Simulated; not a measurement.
# Au4Ti4, PBE: a self-consistent calculation at fixed positions

Program: an electronic-structure code (development build), plane waves with its own PAW datasets. The cell is strained, with displaced atoms. It was generated, and needn't be a real material.

## Input

Lengths are in Å, energies in eV and positions fractional. Keys for the starting density, mixing and convergence are left out.

```yaml
crystal:
  lattice:
    - [6.52453, -0.02398, -0.071803]
    - [-0.02398, 6.613114, -0.00679]
    - [-0.035901, -0.003395, 3.406644]
  atoms:
    - { symbol: Au, position: [0.996588, 0.994827, 0.002679] }
    - { symbol: Au, position: [0.993788, 0.505493, 0.011818] }
    - { symbol: Au, position: [0.499007, 0.010924, 0.990476] }
    - { symbol: Au, position: [0.500313, 0.498903, 0.012385] }
    - { symbol: Ti, position: [0.26015, 0.247612, 0.497025] }
    - { symbol: Ti, position: [0.242412, 0.737784, 0.495472] }
    - { symbol: Ti, position: [0.753187, 0.236927, 0.481811] }
    - { symbol: Ti, position: [0.753753, 0.756735, 0.49494] }
kpoints:
  mp_grid: { grid: [3, 3, 5], shift: [0.0, 0.0, 0.5] }
magnetization:
  spin_polarized: false
scf:
  occupations: { method: fermi_dirac }
  lower_state_search: "off"
hamiltonian:
  pseudopotentials: { kind: paw }
  xc: pbe
basis:
  ecutwfc: 420
```

## Result

- Free energy: -62598.4537 eV per cell, -7824.8067 eV per atom (its zero depends on the PAW datasets)
- Energy extrapolated to zero smearing: -62598.2260 eV per cell
- Valence electrons: 124
- k-points at the start of the run: 23
- Spin: not polarised

Electrons near each atom are the smooth valence density's integral over a sphere (radii in Å: Au 1.40, Ti 1.40). The spheres may overlap, only waves up to 11 Å⁻¹ are summed, and the values aren't ionic charges.

| Atom | Electrons |
|---|---|
| Au 1 | 17.94 |
| Au 2 | 17.92 |
| Au 3 | 17.93 |
| Au 4 | 17.91 |
| Ti 5 | 10.67 |
| Ti 6 | 10.67 |
| Ti 7 | 10.70 |
| Ti 8 | 10.69 |

Long-wave Fourier components of the smooth valence density, as its integral over the cell times exp(-iG·r), in electrons:

| h k l | d, Å | Re | Im |
|---|---|---|---|
| 0 1 0 | 6.613 | 0.62 | -0.15 |
| 1 0 0 | 6.523 | 0.28 | 0.98 |
| 1 -1 0 | 4.661 | 0.11 | -1.91 |
| 1 1 0 | 4.627 | -0.05 | 4.65 |
| 0 0 1 | 3.406 | 20.0 | -2.99 |
| 0 2 0 | 3.307 | 19.6 | -3.70 |
| 2 0 0 | 3.262 | 19.5 | 2.57 |
| 1 0 -1 | 3.046 | -0.97 | 1.58 |
| 0 1 -1 | 3.031 | 0.00 | -2.39 |
| 0 1 1 | 3.025 | -0.90 | 2.11 |
| 1 0 1 | 2.993 | 0.57 | -0.21 |
| 1 -2 0 | 2.958 | 0.59 | -0.68 |
| 1 2 0 | 2.941 | -0.88 | 1.99 |
| 2 -1 0 | 2.934 | -1.95 | 0.01 |

This state isn't known to be the ground state.
